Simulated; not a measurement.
# ONH2, PBE: a self-consistent calculation at fixed positions

Program: an electronic-structure code (development build), plane waves with its own PAW datasets. The system is an isolated atom, molecule or cluster in a periodic box.

## Input

Lengths are in Å, energies in eV and positions fractional. Keys for the starting density, mixing and convergence are left out.

```yaml
crystal:
  lattice:
    - [8.813767, 0.0, 0.0]
    - [0.0, 9.863545, 0.0]
    - [0.0, 0.0, 8.828373]
  atoms:
    - { symbol: O, position: [0.45452979, 0.572097215, 0.532360913], spin: 0.0 }
    - { symbol: "N", position: [0.445788892, 0.434155719, 0.498241434], spin: 1.0 }
    - { symbol: H, position: [0.530558364, 0.607584242, 0.467639087], spin: 0.0 }
    - { symbol: H, position: [0.554211108, 0.392415758, 0.506869279], spin: 0.0 }
kpoints:
  mp_grid: { grid: [1, 1, 1], shift: [0.0, 0.0, 0.0] }
magnetization:
  spin_polarized: true
scf:
  occupations: { method: fermi_dirac }
hamiltonian:
  pseudopotentials: { kind: paw }
  xc: pbe
basis:
  ecutwfc: 420
```

## Result

- Free energy: -979.7255 eV per cell, -244.9314 eV per atom (its zero depends on the PAW datasets)
- Energy extrapolated to zero smearing: -979.7255 eV per cell
- Valence electrons: 13
- k-points at the start of the run: 1
- Spin: collinear
- Total spin moment of the cell: about 1.0 μB

Electrons near each atom are the smooth valence density's integral over a sphere (radii in Å: O 0.95, N 1.02, H 0.66). The spheres may overlap, only waves up to 11 Å⁻¹ are summed, and the values aren't ionic charges. The spin moments are the program's own, from other spheres that don't overlap.

| Atom | Electrons | Spin moment, μB |
|---|---|---|
| O 1 | 5.93 | 0.06 |
| N 2 | 5.06 | 0.23 |
| H 3 | 1.10 | 0.01 |
| H 4 | 0.93 | 0.00 |

Long-wave Fourier components of the smooth valence density, as its integral over the cell times exp(-iG·r), in electrons:

| h k l | d, Å | Re | Im |
|---|---|---|---|
| 0 1 0 | 9.864 | -11.1 | 0.55 |
| 0 0 1 | 8.828 | -12.2 | 1.06 |
| 1 0 0 | 8.814 | -11.7 | -3.03 |
| 0 1 1 | 6.578 | 10.0 | -1.42 |
| 0 1 -1 | 6.578 | 10.9 | 0.43 |
| 1 1 0 | 6.572 | 10.2 | 2.06 |
| 1 -1 0 | 6.572 | 9.93 | 3.25 |
| 1 0 1 | 6.237 | 11.4 | 1.87 |
| 1 0 -1 | 6.237 | 10.8 | 3.83 |
| 1 1 1 | 5.272 | -9.44 | -0.95 |
| 1 1 -1 | 5.272 | -9.76 | -2.97 |
| 1 -1 1 | 5.272 | -10.0 | -2.34 |
| 1 -1 -1 | 5.272 | -8.68 | -3.73 |
| 0 2 0 | 4.932 | 6.50 | -0.95 |

This state isn't known to be the ground state.
